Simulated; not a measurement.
# BeK4As2, a composed functional: a self-consistent calculation at fixed positions

Program: an electronic-structure code (development build), plane waves with its own PAW datasets. The cell is a slab in vacuum. It was generated, and needn't be a real material.

## Input

Lengths are in Å, energies in eV and positions fractional. Keys for the starting density, mixing and convergence are left out.

```yaml
crystal:
  lattice:
    - [5.672355, 0.0, 0.0]
    - [0.025905, 10.812283, 0.0]
    - [0.0, 0.0, 12.426174]
  atoms:
    - { symbol: Be, position: [0.631158, 0.214911, 0.235939] }
    - { symbol: K, position: [0.62487, 0.942091, 0.074941] }
    - { symbol: K, position: [0.109127, 0.200756, 0.0714] }
    - { symbol: As, position: [0.130274, 0.784034, 0.032981] }
    - { symbol: As, position: [0.620673, 0.356591, 0.136704] }
    - { symbol: K, position: [0.103602, 0.538814, 0.185166] }
    - { symbol: K, position: [0.137952, 0.885921, 0.293549] }
kpoints:
  mp_grid: { grid: [3, 2, 1], shift: [0.5, 0.5, 0.0] }
magnetization:
  spin_polarized: false
scf:
  occupations: { method: fermi_dirac }
  lower_state_search: "off"
hamiltonian:
  pseudopotentials: { kind: paw }
  xc: { exchange: r2scan, correlation: pbe }
basis:
  ecutwfc: 500
```

## Result

- Free energy: -15989.4908 eV per cell, -2284.2130 eV per atom (its zero depends on the PAW datasets)
- Energy extrapolated to zero smearing: -15989.3384 eV per cell
- Valence electrons: 68
- k-points at the start of the run: 3
- Spin: not polarised

Electrons near each atom are the smooth valence density's integral over a sphere (radii in Å: Be 1.31, K 1.40, As 1.40). The spheres may overlap, only waves up to 11 Å⁻¹ are summed, and the values aren't ionic charges.

| Atom | Electrons |
|---|---|
| Be 1 | 1.70 |
| K 2 | 7.83 |
| K 3 | 7.82 |
| As 4 | 13.76 |
| As 5 | 14.08 |
| K 6 | 7.82 |
| K 7 | 7.81 |

Long-wave Fourier components of the smooth valence density, as its integral over the cell times exp(-iG·r), in electrons:

| h k l | d, Å | Re | Im |
|---|---|---|---|
| 0 0 1 | 12.426 | 40.9 | -39.7 |
| 0 1 0 | 10.812 | 2.88 | 3.51 |
| 0 1 1 | 8.157 | -1.37 | 4.12 |
| 0 1 -1 | 8.157 | 4.04 | -0.98 |
| 0 0 2 | 6.213 | 6.48 | -33.2 |
| 1 0 0 | 5.672 | 9.28 | -8.80 |
| 0 2 0 | 5.406 | -9.58 | 22.3 |
| 0 1 2 | 5.387 | -0.75 | 14.4 |
| 0 1 -2 | 5.387 | 18.5 | -0.84 |
| 1 0 1 | 5.160 | 1.14 | -6.56 |
| 1 0 -1 | 5.160 | 6.81 | -0.01 |
| 1 1 0 | 5.028 | 18.6 | 10.3 |
| 1 -1 0 | 5.018 | -13.1 | -18.6 |
| 0 2 1 | 4.957 | 2.14 | 10.3 |

This state isn't known to be the ground state.
